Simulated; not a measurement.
# Bi2YIIn4, PBE: a self-consistent calculation at fixed positions

Program: an electronic-structure code (development build), plane waves with its own PAW datasets. The cell is a known structure type with other elements put in, at an estimated volume. It was generated, and needn't be a real material.

## Input

Lengths are in Å, energies in eV and positions fractional. Keys for the starting density, mixing and convergence are left out.

```yaml
crystal:
  lattice:
    - [4.335753, 0.0, 0.0]
    - [0.0, 4.335753, 0.0]
    - [0.0, 0.0, 10.625525]
  atoms:
    - { symbol: Bi, position: [0.5, 0.5, 0.7414] }
    - { symbol: Bi, position: [0.5, 0.5, 0.2586] }
    - { symbol: "Y", position: [0.0, 0.0, 0.0] }
    - { symbol: I, position: [0.0, 0.0, 0.5] }
    - { symbol: In, position: [0.5, 0.0, 0.858] }
    - { symbol: In, position: [0.0, 0.5, 0.858] }
    - { symbol: In, position: [0.5, 0.0, 0.142] }
    - { symbol: In, position: [0.0, 0.5, 0.142] }
kpoints:
  mp_grid: { grid: [4, 4, 2], shift: [0.5, 0.5, 0.0] }
magnetization:
  spin_polarized: false
scf:
  occupations: { method: gaussian, width: 0.0476 }
  lower_state_search: "off"
hamiltonian:
  pseudopotentials: { kind: paw }
  xc: pbe
basis:
  ecutwfc: 420
```

## Result

- Free energy: -58531.3941 eV per cell, -7316.4243 eV per atom (its zero depends on the PAW datasets)
- Energy extrapolated to zero smearing: -58531.3891 eV per cell
- Valence electrons: 110
- k-points at the start of the run: 6
- Spin: not polarised

Electrons near each atom are the smooth valence density's integral over a sphere (radii in Å: Bi 1.40, Y 1.40, I 1.40, In 1.40). The spheres may overlap, only waves up to 11 Å⁻¹ are summed, and the values aren't ionic charges.

| Atom | Electrons |
|---|---|
| Bi 1 | 13.34 |
| Bi 2 | 13.34 |
| Y 3 | 9.85 |
| I 4 | 15.04 |
| In 5 | 12.12 |
| In 6 | 12.12 |
| In 7 | 12.12 |
| In 8 | 12.12 |

Long-wave Fourier components of the smooth valence density, as its integral over the cell times exp(-iG·r), in electrons:

| h k l | d, Å | Re | Im |
|---|---|---|---|
| 0 0 1 | 10.626 | 23.4 | 0.00 |
| 0 0 2 | 5.313 | -9.68 | 0.00 |
| 0 1 0 | 4.336 | -0.68 | 0.00 |
| 1 0 0 | 4.336 | -0.68 | 0.00 |
| 0 1 1 | 4.014 | -4.22 | 0.00 |
| 0 1 -1 | 4.014 | -4.22 | 0.00 |
| 1 0 1 | 4.014 | -4.22 | 0.00 |
| 1 0 -1 | 4.014 | -4.22 | 0.00 |
| 0 0 3 | 3.542 | -33.1 | 0.00 |
| 0 1 2 | 3.359 | 34.7 | 0.00 |
| 0 1 -2 | 3.359 | 34.7 | 0.00 |
| 1 0 2 | 3.359 | 34.7 | 0.00 |
| 1 0 -2 | 3.359 | 34.7 | 0.00 |
| 1 1 0 | 3.066 | 1.21 | 0.00 |

This state isn't known to be the ground state.
